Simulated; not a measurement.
# O2Cu2Cs2, PBE +U: a self-consistent calculation at fixed positions

Program: an electronic-structure code (development build), plane waves with its own PAW datasets. The cell matches entry 1536958 of the Crystallography Open Database, at 1.031 times its volume per atom.

## Input

Lengths are in Å, energies in eV and positions fractional. Keys for the starting density, mixing and convergence are left out.

```yaml
crystal:
  lattice:
    - [2.97939753, 5.17088862, 0.0]
    - [2.97939753, -5.17088862, 0.0]
    - [0.0, 0.0, -5.13755412]
  atoms:
    - { symbol: O, position: [0.8739, 0.1261, 0.75] }
    - { symbol: O, position: [0.1261, 0.8739, 0.25] }
    - { symbol: Cu, position: [0.0, 0.0, 0.0] }
    - { symbol: Cu, position: [0.0, 0.0, 0.5] }
    - { symbol: Cs, position: [0.3285, 0.6715, 0.75] }
    - { symbol: Cs, position: [0.6715, 0.3285, 0.25] }
kpoints:
  mp_grid: { grid: [4, 4, 4], shift: [0.5, 0.5, 0.5] }
magnetization:
  spin_polarized: true
scf:
  occupations: { method: fermi_dirac }
hamiltonian:
  pseudopotentials: { kind: paw }
  xc: pbe
  hubbard:
    projectors: all-electron-ortho-atomic
    sites: [{ species: Cu, l: d, u: 5.34, j: 0.5 }]
basis:
  ecutwfc: 420
```

## Result

- Free energy: -25726.1618 eV per cell, -4287.6936 eV per atom (its zero depends on the PAW datasets)
- Energy extrapolated to zero smearing: -25726.1618 eV per cell
- Valence electrons: 68
- k-points at the start of the run: 12
- Spin: collinear, with every site's spin moment under 0.01 μB

Electrons near each atom are the smooth valence density's integral over a sphere (radii in Å: O 0.95, Cu 1.40, Cs 1.40). The spheres may overlap, only waves up to 11 Å⁻¹ are summed, and the values aren't ionic charges.

| Atom | Electrons |
|---|---|
| O 1 | 5.63 |
| O 2 | 5.63 |
| Cu 3 | 19.21 |
| Cu 4 | 19.21 |
| Cs 5 | 6.71 |
| Cs 6 | 6.71 |

Long-wave Fourier components of the smooth valence density, as its integral over the cell times exp(-iG·r), in electrons:

| h k l | d, Å | Re | Im |
|---|---|---|---|
| 1 -1 0 | 5.171 | 27.6 | 0.00 |
| 0 1 0 | 5.163 | 36.7 | 0.00 |
| 1 0 0 | 5.163 | 36.7 | 0.00 |
| 1 -1 1 | 3.644 | -17.1 | 0.00 |
| 1 -1 -1 | 3.644 | 17.1 | 0.00 |
| 0 1 1 | 3.642 | -0.17 | 0.00 |
| 0 1 -1 | 3.642 | 0.17 | 0.00 |
| 1 0 1 | 3.642 | 0.17 | 0.00 |
| 1 0 -1 | 3.642 | -0.17 | 0.00 |
| 1 -2 0 | 2.984 | 28.4 | 0.00 |
| 2 -1 0 | 2.984 | 28.4 | 0.00 |
| 1 1 0 | 2.979 | 43.7 | 0.00 |
| 2 -2 0 | 2.585 | 17.4 | 0.00 |
| 0 2 0 | 2.582 | 24.5 | 0.00 |

This state isn't known to be the ground state.
